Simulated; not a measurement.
# SnBaAg2S4, PBE: a self-consistent calculation at fixed positions

Program: an electronic-structure code (development build), plane waves with its own PAW datasets. The cell is a known structure type with other elements put in, then strained and with its atoms displaced. It was generated, and needn't be a real material.

## Input

Lengths are in Å, energies in eV and positions fractional. Keys for the starting density, mixing and convergence are left out.

```yaml
crystal:
  lattice:
    - [-3.478071, 3.421693, 4.063576]
    - [3.51076, -3.456077, 4.121791]
    - [3.506587, 3.483788, -4.093836]
  atoms:
    - { symbol: Sn, position: [0.52176, 0.517099, 0.021787] }
    - { symbol: Ba, position: [0.020335, 0.012246, 0.012467] }
    - { symbol: Ag, position: [0.727, 0.214541, 0.518474] }
    - { symbol: Ag, position: [0.295602, 0.790465, 0.503605] }
    - { symbol: S, position: [0.83887, 0.840063, 0.379137] }
    - { symbol: S, position: [0.464386, 0.454022, 0.616542] }
    - { symbol: S, position: [0.132085, 0.549124, 0.9995] }
    - { symbol: S, position: [0.526288, 0.151308, 0.984564] }
kpoints:
  mp_grid: { grid: [4, 4, 4], shift: [0.5, 0.0, 0.5] }
magnetization:
  spin_polarized: false
scf:
  occupations: { method: fermi_dirac }
  lower_state_search: "off"
hamiltonian:
  pseudopotentials: { kind: paw }
  xc: pbe
basis:
  ecutwfc: 420
```

## Result

- Free energy: -30768.1750 eV per cell, -3846.0219 eV per atom (its zero depends on the PAW datasets)
- Energy extrapolated to zero smearing: -30768.1749 eV per cell
- Valence electrons: 86
- k-points at the start of the run: 32
- Spin: not polarised

Electrons near each atom are the smooth valence density's integral over a sphere (radii in Å: Sn 1.40, Ba 1.40, Ag 1.40, S 1.32). The spheres may overlap, only waves up to 11 Å⁻¹ are summed, and the values aren't ionic charges.

| Atom | Electrons |
|---|---|
| Sn 1 | 12.78 |
| Ba 2 | 7.32 |
| Ag 3 | 17.98 |
| Ag 4 | 17.98 |
| S 5 | 5.59 |
| S 6 | 5.41 |
| S 7 | 5.35 |
| S 8 | 5.44 |

Long-wave Fourier components of the smooth valence density, as the integral over the cell of the density times exp(-iG·r), in electrons:

| h k l | d, Å | Re | Im |
|---|---|---|---|
| 0 1 0 | 5.348 | -0.53 | 0.80 |
| 1 0 -1 | 5.306 | 0.72 | 0.06 |
| 0 1 -1 | 5.300 | -18.1 | -0.57 |
| 1 0 0 | 5.255 | -15.1 | 1.40 |
| 0 0 1 | 4.942 | -12.6 | 0.61 |
| 1 -1 0 | 4.902 | -13.0 | -0.07 |
| 1 1 -1 | 4.093 | -16.6 | -1.48 |
| 1 -1 -1 | 3.509 | 30.8 | 1.23 |
| 1 -1 1 | 3.453 | 30.9 | -6.31 |
| 0 2 -1 | 3.160 | 34.2 | -9.94 |
| 1 1 -2 | 3.153 | 33.9 | 10.7 |
| 1 1 0 | 3.151 | 33.9 | 4.40 |
| 2 0 -1 | 3.123 | 35.3 | -12.8 |
| 0 1 1 | 2.933 | -7.10 | -3.10 |

This state isn't known to be the ground state.
